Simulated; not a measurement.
# Cu4Nd3Se4, r2SCAN: a self-consistent calculation at fixed positions

Program: an electronic-structure code (development build), plane waves with its own PAW datasets. The cell is a known structure type with other elements put in, at an estimated volume. It was generated, and needn't be a real material.

## Input

Lengths are in Å, energies in eV and positions fractional. Keys for the starting density, mixing and convergence are left out.

```yaml
crystal:
  lattice:
    - [0.0, 0.0, 4.468558]
    - [0.0, -7.083162, 0.0]
    - [7.419288, 3.541581, -2.234279]
  atoms:
    - { symbol: Cu, position: [0.3288, 0.1448, 0.6576] }
    - { symbol: Cu, position: [0.6712, 0.8552, 0.3424] }
    - { symbol: Cu, position: [0.3288, 0.5128, 0.6576] }
    - { symbol: Cu, position: [0.6712, 0.4872, 0.3424] }
    - { symbol: Nd, position: [0.1324, 0.1324, 0.2648] }
    - { symbol: Nd, position: [0.8676, 0.8676, 0.7352] }
    - { symbol: Se, position: [0.217, 0.717, 0.434] }
    - { symbol: Se, position: [0.783, 0.283, 0.566] }
    - { symbol: Nd, position: [0.0, 0.5, 0.0] }
    - { symbol: Se, position: [0.5, 0.808, 0.0] }
    - { symbol: Se, position: [0.5, 0.192, 0.0] }
kpoints:
  mp_grid: { grid: [4, 3, 3], shift: [0.5, 0.0, 0.0] }
magnetization:
  spin_polarized: false
scf:
  occupations: { method: fermi_dirac, width: 0.1003 }
  lower_state_search: standard
hamiltonian:
  pseudopotentials: { kind: paw }
  xc: r2scan
basis:
  ecutwfc: 500
```

## Result

- Free energy: -70472.5209 eV per cell, -6406.5928 eV per atom (its zero depends on the PAW datasets)
- Energy extrapolated to zero smearing: -70471.9611 eV per cell
- Valence electrons: 182
- k-points at the start of the run: 12
- Spin: not polarised

Electrons near each atom are the smooth valence density's integral over a sphere (radii in Å: Cu 1.40, Nd 1.40, Se 1.40). The spheres may overlap, only waves up to 11 Å⁻¹ are summed, and the values aren't ionic charges.

| Atom | Electrons |
|---|---|
| Cu 1 | 18.40 |
| Cu 2 | 18.40 |
| Cu 3 | 18.40 |
| Cu 4 | 18.40 |
| Nd 5 | 11.59 |
| Nd 6 | 11.59 |
| Se 7 | 15.06 |
| Se 8 | 15.06 |
| Nd 9 | 11.52 |
| Se 10 | 15.14 |
| Se 11 | 15.14 |

Long-wave Fourier components of the smooth valence density, as its integral over the cell times exp(-iG·r), in electrons:

| h k l | d, Å | Re | Im |
|---|---|---|---|
| 0 0 1 | 7.419 | -27.3 | 0.00 |
| 0 1 0 | 6.392 | -5.27 | 0.00 |
| 0 1 -1 | 6.392 | -5.27 | 0.00 |
| 1 0 0 | 4.279 | -30.6 | 0.00 |
| 1 0 -1 | 4.279 | -30.6 | 0.00 |
| 0 1 1 | 4.055 | 27.0 | 0.00 |
| 0 1 -2 | 4.055 | 27.0 | 0.00 |
| 1 1 -1 | 3.779 | 0.56 | 0.00 |
| 1 -1 0 | 3.779 | 0.56 | 0.00 |
| 0 0 2 | 3.710 | 8.04 | 0.00 |
| 0 2 -1 | 3.542 | -12.4 | 0.00 |
| 1 1 0 | 3.368 | -9.36 | 0.00 |
| 1 1 -2 | 3.368 | -9.36 | 0.00 |
| 1 -1 1 | 3.368 | -9.36 | 0.00 |

This state isn't known to be the ground state.
